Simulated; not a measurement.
# H3CsP, PBE: a self-consistent calculation at fixed positions

Program: an electronic-structure code (development build), plane waves with its own PAW datasets. The cell is a known structure type with other elements put in, then strained and with its atoms displaced. It was generated, and needn't be a real material.

## Input

Lengths are in Å, energies in eV and positions fractional. Keys for the starting density, mixing and convergence are left out.

```yaml
crystal:
  lattice:
    - [4.15711, 0.018235, 0.003515]
    - [0.018235, 4.169164, 0.01189]
    - [0.003515, 0.01189, 4.161691]
  atoms:
    - { symbol: H, position: [0.530143, 0.994931, 0.997836] }
    - { symbol: H, position: [0.021271, 0.531763, 0.014196] }
    - { symbol: H, position: [0.982539, 0.976391, 0.488142] }
    - { symbol: Cs, position: [0.028252, 0.028699, 0.924778] }
    - { symbol: P, position: [0.50433, 0.530807, 0.499453] }
kpoints:
  mp_grid: { grid: [4, 4, 4], shift: [0.5, 0.0, 0.5] }
magnetization:
  spin_polarized: false
scf:
  occupations: { method: fermi_dirac }
  lower_state_search: "off"
hamiltonian:
  pseudopotentials: { kind: paw }
  xc: pbe
basis:
  ecutwfc: 420
```

## Result

- Free energy: -6465.4420 eV per cell, -1293.0884 eV per atom (its zero depends on the PAW datasets)
- Energy extrapolated to zero smearing: -6465.3767 eV per cell
- Valence electrons: 17
- k-points at the start of the run: 32
- Spin: not polarised

Electrons near each atom are the smooth valence density's integral over a sphere (radii in Å: H 0.66, Cs 1.40, P 1.39). The spheres may overlap, only waves up to 11 Å⁻¹ are summed, and the values aren't ionic charges.

| Atom | Electrons |
|---|---|
| H 1 | 0.55 |
| H 2 | 0.57 |
| H 3 | 0.58 |
| Cs 4 | 6.86 |
| P 5 | 3.89 |

Long-wave Fourier components of the smooth valence density, as its integral over the cell times exp(-iG·r), in electrons:

| h k l | d, Å | Re | Im |
|---|---|---|---|
| 0 1 0 | 4.169 | 2.70 | 0.01 |
| 0 0 1 | 4.162 | 2.25 | 2.03 |
| 1 0 0 | 4.157 | 2.70 | -0.64 |
| 1 1 0 | 2.957 | 3.55 | -0.84 |
| 0 1 1 | 2.954 | 3.65 | 0.54 |
| 1 0 1 | 2.943 | 3.67 | 0.59 |
| 1 0 -1 | 2.939 | 3.20 | -1.64 |
| 0 1 -1 | 2.937 | 3.09 | -1.93 |
| 1 -1 0 | 2.931 | 3.65 | 0.36 |
| 1 1 1 | 2.416 | -0.70 | 0.47 |
| 1 1 -1 | 2.404 | -1.27 | -0.90 |
| 1 -1 -1 | 2.400 | -0.92 | -0.74 |
| 1 -1 1 | 2.393 | -0.95 | 0.70 |
| 0 2 0 | 2.084 | 2.39 | -0.47 |

This state isn't known to be the ground state.
